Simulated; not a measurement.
# NiFe, PBEsol: a self-consistent calculation at fixed positions

Program: an electronic-structure code (development build), plane waves with its own PAW datasets. The cell is a known structure type with other elements put in, at an estimated volume. It was generated, and needn't be a real material.

## Input

Lengths are in Å, energies in eV and positions fractional. Keys for the starting density, mixing and convergence are left out.

```yaml
crystal:
  lattice:
    - [2.88333707, 0.0, 0.0]
    - [0.0, 2.88333707, 0.0]
    - [0.0, 0.0, 2.88333707]
  atoms:
    - { symbol: Ni, position: [0.0, 0.0, 0.0], spin: 1.27, spin_axis: [0.71234, -0.23212, -0.66234] }
    - { symbol: Fe, position: [0.5, 0.5, 0.5], spin: 2.54, spin_axis: [-0.21569, -0.07621, 0.97348] }
kpoints:
  mp_grid: { grid: [6, 6, 6], shift: [0.0, 0.0, 0.0] }
magnetization:
  noncollinear: true
  spin_orbit: false
scf:
  occupations: { method: fermi_dirac }
hamiltonian:
  pseudopotentials: { kind: paw }
  xc: pbesol
basis:
  ecutwfc: 420
```

## Result

The moments were held by a constraint that the input above leaves out: spin_locking {"lock_directions": true}.

- Free energy: -10253.3466 eV per cell, -5126.6733 eV per atom (its zero depends on the PAW datasets)
- Energy extrapolated to zero smearing: -10253.2822 eV per cell
- Valence electrons: 34
- k-points at the start of the run: 20
- Spin: spinor wavefunctions
- Total spin moment of the cell: about (-0.6, -0.2, 2.8) μB

Electrons near each atom are the smooth valence density's integral over a sphere (radii in Å: Ni 1.38, Fe 1.40). The spheres may overlap, only waves up to 11 Å⁻¹ are summed, and the values aren't ionic charges. The spin moments are the program's own, under a smooth weight round each atom that overlaps its neighbours', so an atom can show some of a neighbour's spin and they needn't add up to the total.

| Atom | Electrons | Spin moment (x, y, z), μB |
|---|---|---|
| Ni 1 | 17.77 | -0.02, -0.01, 0.07 |
| Fe 2 | 15.60 | -0.59, -0.21, 2.67 |

Long-wave Fourier components of the smooth valence density, as the integral over the cell of the density times exp(-iG·r), in electrons:

| h k l | d, Å | Re | Im |
|---|---|---|---|
| 0 0 1 | 2.883 | 2.23 | 0.00 |
| 0 1 0 | 2.883 | 2.23 | 0.00 |
| 1 0 0 | 2.883 | 2.23 | 0.00 |
| 0 1 1 | 2.039 | 19.1 | 0.00 |
| 0 1 -1 | 2.039 | 19.1 | 0.00 |
| 1 0 1 | 2.039 | 19.1 | 0.00 |
| 1 0 -1 | 2.039 | 19.1 | 0.00 |
| 1 1 0 | 2.039 | 19.1 | 0.00 |
| 1 -1 0 | 2.039 | 19.1 | 0.00 |
| 1 1 1 | 1.665 | 1.93 | 0.00 |
| 1 1 -1 | 1.665 | 1.93 | 0.00 |
| 1 -1 1 | 1.665 | 1.93 | 0.00 |
| 1 -1 -1 | 1.665 | 1.93 | 0.00 |
| 0 0 2 | 1.442 | 13.0 | 0.00 |
